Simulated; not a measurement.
# Ba4Co2O12W2, a composed functional: a self-consistent calculation at fixed positions

Program: an electronic-structure code (development build), plane waves with its own PAW datasets. The cell is strained, with displaced atoms. It was generated, and needn't be a real material.

## Input

Lengths are in Å, energies in eV and positions fractional. Keys for the starting density, mixing and convergence are left out.

```yaml
crystal:
  lattice:
    - [-4.071897, 0.007153, 4.099558]
    - [4.082096, 0.005757, 4.109758]
    - [-0.001397, 8.206211, 0.01291]
  atoms:
    - { symbol: Ba, position: [0.032569, 0.511924, 0.242608], spin: 0.0 }
    - { symbol: Ba, position: [0.517811, 0.009721, 0.752497], spin: 0.0 }
    - { symbol: Ba, position: [0.964091, 0.536802, 0.748222], spin: 0.0 }
    - { symbol: Ba, position: [0.497352, 0.010738, 0.261912], spin: 0.0 }
    - { symbol: Co, position: [0.964989, 0.987194, 0.980195], spin: 3.0 }
    - { symbol: Co, position: [0.490463, 0.510789, 0.493292], spin: 3.0 }
    - { symbol: O, position: [0.259324, 0.776674, 0.507412], spin: 0.0 }
    - { symbol: O, position: [0.694612, 0.250746, 0.007739], spin: 0.0 }
    - { symbol: O, position: [0.984484, 0.043531, 0.230081], spin: 0.0 }
    - { symbol: O, position: [0.491335, 0.499517, 0.76849], spin: 0.0 }
    - { symbol: O, position: [0.292002, 0.746423, 0.990057], spin: 0.0 }
    - { symbol: O, position: [0.729481, 0.26002, 0.495519], spin: 0.0 }
    - { symbol: O, position: [0.017007, 0.015739, 0.73461], spin: 0.0 }
    - { symbol: O, position: [0.482823, 0.491758, 0.266588], spin: 0.0 }
    - { symbol: O, position: [0.262866, 0.240919, 0.999316], spin: 0.0 }
    - { symbol: O, position: [0.760744, 0.772287, 0.490764], spin: 0.0 }
    - { symbol: O, position: [0.242031, 0.24774, 0.482345], spin: 0.0 }
    - { symbol: O, position: [0.736549, 0.730308, 0.018084], spin: 0.0 }
    - { symbol: W, position: [0.99774, 0.987424, 0.492588], spin: 1.0 }
    - { symbol: W, position: [0.485913, 0.512647, 0.986953], spin: 1.0 }
kpoints:
  mp_grid: { grid: [3, 3, 3], shift: [0.0, 0.5, 0.0] }
magnetization:
  spin_polarized: true
scf:
  occupations: { method: fermi_dirac }
hamiltonian:
  pseudopotentials: { kind: paw }
  xc:
    exchange: { pbe: { weight: 1.0, kappa: 0.453, mu: 0.2407 } }
    correlation: lda
basis:
  ecutwfc: 420
```

## Result

- Free energy: -62251.1482 eV per cell, -3112.5574 eV per atom (its zero depends on the PAW datasets)
- Energy extrapolated to zero smearing: -62251.0325 eV per cell
- Valence electrons: 174
- k-points at the start of the run: 14
- Spin: collinear
- Total spin moment of the cell: about 5.9 μB

Electrons near each atom are the smooth valence density's integral over a sphere (radii in Å: Ba 1.40, Co 1.39, O 0.95, W 1.40). The spheres may overlap, only waves up to 11 Å⁻¹ are summed, and the values aren't ionic charges. The spin moments are the program's own, from other spheres that don't overlap.

| Atom | Electrons | Spin moment, μB |
|---|---|---|
| Ba 1 | 7.42 | 0.00 |
| Ba 2 | 7.43 | 0.00 |
| Ba 3 | 7.40 | 0.00 |
| Ba 4 | 7.43 | 0.00 |
| Co 5 | 16.42 | 2.31 |
| Co 6 | 16.79 | 2.38 |
| O 7 | 5.75 | 0.04 |
| O 8 | 5.74 | 0.08 |
| O 9 | 5.64 | 0.07 |
| O 10 | 5.83 | 0.03 |
| O 11 | 5.86 | 0.03 |
| O 12 | 5.66 | 0.10 |
| O 13 | 5.71 | 0.06 |
| O 14 | 5.70 | 0.20 |
| O 15 | 5.67 | 0.06 |
| O 16 | 5.78 | 0.04 |
| O 17 | 5.68 | 0.09 |
| O 18 | 5.76 | 0.06 |
| W 19 | 12.84 | -0.01 |
| W 20 | 13.70 | 0.01 |

Long-wave Fourier components of the smooth valence density, as its integral over the cell times exp(-iG·r), in electrons:

| h k l | d, Å | Re | Im |
|---|---|---|---|
| 0 0 1 | 8.206 | -0.07 | 0.19 |
| 0 1 0 | 5.792 | 0.96 | 2.45 |
| 1 0 0 | 5.778 | -5.36 | 1.26 |
| 0 1 1 | 4.737 | 3.45 | 1.77 |
| 1 0 1 | 4.730 | 3.77 | 4.12 |
| 0 1 -1 | 4.728 | 9.43 | -1.44 |
| 1 0 -1 | 4.719 | 7.04 | 1.85 |
| 1 1 0 | 4.105 | 45.2 | 6.36 |
| 0 0 2 | 4.103 | 45.9 | 8.00 |
| 1 -1 0 | 4.077 | 46.7 | 3.00 |
| 1 1 1 | 3.676 | 0.31 | 5.86 |
| 1 1 -1 | 3.666 | -1.67 | 0.23 |
| 1 -1 1 | 3.652 | 3.96 | 2.79 |
| 1 -1 -1 | 3.651 | -2.99 | 1.61 |

This state isn't known to be the ground state.
